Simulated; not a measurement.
# Y2In4S8As, PBE: a self-consistent calculation at fixed positions

Program: an electronic-structure code (development build), plane waves with its own PAW datasets. The cell is a crystal's, with a point defect. It was generated, and needn't be a real material.

## Input

Lengths are in Å, energies in eV and positions fractional. Keys for the starting density, mixing and convergence are left out.

```yaml
crystal:
  lattice:
    - [0.16322, 5.353411, 5.382725]
    - [5.495795, 0.038817, 5.507128]
    - [5.432776, 5.414795, 0.101837]
  atoms:
    - { symbol: "Y", position: [0.002529, 0.994581, 0.003281] }
    - { symbol: "Y", position: [0.259769, 0.242502, 0.249844] }
    - { symbol: In, position: [0.617837, 0.613899, 0.636089] }
    - { symbol: In, position: [0.11347, 0.638374, 0.61658] }
    - { symbol: In, position: [0.61367, 0.623235, 0.145113] }
    - { symbol: In, position: [0.618665, 0.126077, 0.632675] }
    - { symbol: S, position: [0.39278, 0.382745, 0.385439] }
    - { symbol: S, position: [0.421849, 0.842164, 0.872912] }
    - { symbol: S, position: [0.385534, 0.393736, 0.818935] }
    - { symbol: S, position: [0.863366, 0.426571, 0.864885] }
    - { symbol: S, position: [0.821121, 0.384661, 0.397959] }
    - { symbol: S, position: [0.863565, 0.849589, 0.86832] }
    - { symbol: S, position: [0.396544, 0.804772, 0.406427] }
    - { symbol: S, position: [0.860114, 0.872277, 0.427247] }
    - { symbol: As, position: [0.605292, 0.107447, 0.337754] }
kpoints:
  mp_grid: { grid: [3, 3, 3], shift: [0.0, 0.5, 0.0] }
magnetization:
  spin_polarized: false
scf:
  occupations: { method: fermi_dirac }
hamiltonian:
  pseudopotentials: { kind: paw }
  xc: pbe
total_charge: 2
basis:
  ecutwfc: 420
```

## Result

- Free energy: -42185.5603 eV per cell, -2812.3707 eV per atom (its zero depends on the PAW datasets)
- Energy extrapolated to zero smearing: -42185.5224 eV per cell
- Valence electrons: 135
- k-points at the start of the run: 14
- Spin: not polarised

Electrons near each atom are the smooth valence density's integral over a sphere (radii in Å: Y 1.40, In 1.40, S 1.32, As 1.40). The spheres may overlap, only waves up to 11 Å⁻¹ are summed, and the values aren't ionic charges.

| Atom | Electrons |
|---|---|
| Y 1 | 8.88 |
| Y 2 | 8.91 |
| In 3 | 11.54 |
| In 4 | 11.66 |
| In 5 | 11.63 |
| In 6 | 11.71 |
| S 7 | 5.86 |
| S 8 | 5.45 |
| S 9 | 5.47 |
| S 10 | 5.39 |
| S 11 | 5.47 |
| S 12 | 5.42 |
| S 13 | 5.52 |
| S 14 | 5.87 |
| As 15 | 15.24 |

Long-wave Fourier components of the smooth valence density, as its integral over the cell times exp(-iG·r), in electrons:

| h k l | d, Å | Re | Im |
|---|---|---|---|
| 1 1 1 | 6.329 | 0.58 | -15.5 |
| 0 1 0 | 6.268 | -1.01 | 3.25 |
| 0 0 1 | 6.172 | -18.4 | -0.85 |
| 1 0 0 | 6.078 | -22.8 | 18.4 |
| 1 1 0 | 5.390 | -0.03 | 13.2 |
| 0 1 1 | 5.378 | -11.7 | -4.50 |
| 1 0 1 | 5.364 | 12.1 | 4.97 |
| 1 2 1 | 3.890 | 21.3 | -11.3 |
| 1 1 2 | 3.834 | 5.97 | -6.85 |
| 0 1 -1 | 3.811 | 16.1 | 11.7 |
| 2 1 1 | 3.793 | 7.64 | 6.49 |
| 1 -1 0 | 3.763 | 2.90 | -1.88 |
| 1 0 -1 | 3.730 | 12.9 | -12.2 |
| 1 2 2 | 3.297 | 3.55 | -16.0 |

This state isn't known to be the ground state.
